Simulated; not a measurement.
# KAuS2, PBE: a self-consistent calculation at fixed positions

Program: an electronic-structure code (development build), plane waves with its own PAW datasets. The cell is a known structure type with other elements put in, then strained and with its atoms displaced. It was generated, and needn't be a real material.

## Input

Lengths are in Å, energies in eV and positions fractional. Keys for the starting density, mixing and convergence are left out.

```yaml
crystal:
  lattice:
    - [1.875805, 3.291123, 0.006909]
    - [-1.914295, 3.313346, 0.001866]
    - [0.021867, -2.192411, 6.910774]
  atoms:
    - { symbol: K, position: [0.985809, 0.023312, 0.998792] }
    - { symbol: Au, position: [0.503224, 0.512625, 0.500681] }
    - { symbol: S, position: [0.253802, 0.234444, 0.715723] }
    - { symbol: S, position: [0.757185, 0.754392, 0.270599] }
kpoints:
  mp_grid: { grid: [6, 6, 3], shift: [0.5, 0.0, 0.0] }
magnetization:
  spin_polarized: false
scf:
  occupations: { method: fermi_dirac }
  lower_state_search: "off"
hamiltonian:
  pseudopotentials: { kind: paw }
  xc: pbe
basis:
  ecutwfc: 420
```

## Result

- Free energy: -16491.6125 eV per cell, -4122.9031 eV per atom (its zero depends on the PAW datasets)
- Energy extrapolated to zero smearing: -16491.5131 eV per cell
- Valence electrons: 40
- k-points at the start of the run: 54
- Spin: not polarised

Electrons near each atom are the smooth valence density's integral over a sphere (radii in Å: K 1.40, Au 1.40, S 1.32). The spheres may overlap, only waves up to 11 Å⁻¹ are summed, and the values aren't ionic charges.

| Atom | Electrons |
|---|---|
| K 1 | 7.97 |
| Au 2 | 17.63 |
| S 3 | 5.21 |
| S 4 | 5.19 |

Long-wave Fourier components of the smooth valence density, as its integral over the cell times exp(-iG·r), in electrons:

| h k l | d, Å | Re | Im |
|---|---|---|---|
| 0 0 1 | 6.914 | -11.1 | 0.04 |
| 0 0 2 | 3.457 | 12.6 | -0.55 |
| 0 1 0 | 3.262 | -6.69 | 0.20 |
| 1 1 -1 | 3.260 | -6.41 | 0.80 |
| 1 0 0 | 3.232 | -6.96 | 0.73 |
| 1 1 0 | 3.149 | 11.7 | -1.52 |
| 0 1 -1 | 3.149 | 11.7 | -1.68 |
| 1 0 -1 | 3.116 | 11.8 | 0.66 |
| 0 1 1 | 2.785 | 19.9 | -1.22 |
| 1 1 -2 | 2.782 | 19.9 | -1.70 |
| 1 0 1 | 2.771 | 19.9 | 0.22 |
| 1 1 1 | 2.587 | -4.81 | 0.88 |
| 0 1 -2 | 2.586 | -4.76 | -0.04 |
| 1 0 -2 | 2.564 | -4.52 | 0.28 |

This state isn't known to be the ground state.
